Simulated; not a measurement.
# AuLi2, a composed functional: a self-consistent calculation at fixed positions

Program: an electronic-structure code (development build), plane waves with its own PAW datasets. The cell is a known structure type with other elements put in, then strained and with its atoms displaced. It was generated, and needn't be a real material.

## Input

Lengths are in Å, energies in eV and positions fractional. Keys for the starting density, mixing and convergence are left out.

```yaml
crystal:
  lattice:
    - [2.156012, 3.724937, -0.002546]
    - [-2.158415, 3.726324, -0.002384]
    - [-0.000103, -0.001809, 2.735451]
  atoms:
    - { symbol: Au, position: [0.031636, 0.970761, 0.960229] }
    - { symbol: Li, position: [0.344121, 0.357055, 0.408423] }
    - { symbol: Li, position: [0.665151, 0.640947, 0.492696] }
kpoints:
  mp_grid: { grid: [3, 3, 5], shift: [0, 0, 0] }
magnetization:
  spin_polarized: false
scf:
  occupations: { method: cold, width: 0.0356 }
hamiltonian:
  pseudopotentials: { kind: paw }
  xc:
    exchange: pbe
    correlation: pbe
    exx: { coeff: 0.258, omega: 0.242 }
basis:
  ecutwfc: 420
```

## Result

The hybrid ran on the mesh above. Its free energy and density were then corrected to a 5×5×7 mesh, by adding the change that a PBE run showed between the two meshes.

- Free energy: -13563.0738 eV per cell, -4521.0246 eV per atom (its zero depends on the PAW datasets)
- Valence electrons: 25
- k-points at the start of the run: 23
- Spin: not polarised

Electrons near each atom are the smooth valence density's integral over a sphere (radii in Å: Au 1.40, Li 1.40). The spheres may overlap, only waves up to 11 Å⁻¹ are summed, and the values aren't ionic charges.

| Atom | Electrons |
|---|---|
| Au 1 | 17.92 |
| Li 2 | 2.85 |
| Li 3 | 2.83 |

Long-wave Fourier components of the smooth valence density, as its integral over the cell times exp(-iG·r), in electrons:

| h k l | d, Å | Re | Im |
|---|---|---|---|
| 0 1 0 | 3.735 | 11.0 | 2.53 |
| 1 0 0 | 3.733 | 11.3 | -2.68 |
| 1 1 0 | 3.726 | 12.5 | -0.17 |
| 0 0 1 | 2.735 | 7.12 | 1.60 |
| 0 1 -1 | 2.208 | 10.6 | -1.30 |
| 1 0 -1 | 2.207 | 9.54 | -4.32 |
| 1 1 -1 | 2.206 | 8.09 | -2.21 |
| 0 1 1 | 2.206 | 8.62 | 3.83 |
| 1 0 1 | 2.206 | 9.04 | 0.67 |
| 1 1 1 | 2.204 | 9.63 | 2.40 |
| 1 -1 0 | 2.157 | 10.4 | -3.06 |
| 1 2 0 | 2.153 | 10.7 | 1.28 |
| 2 1 0 | 2.152 | 10.7 | -1.83 |
| 0 2 0 | 1.867 | 5.16 | 2.21 |

This state isn't known to be the ground state.
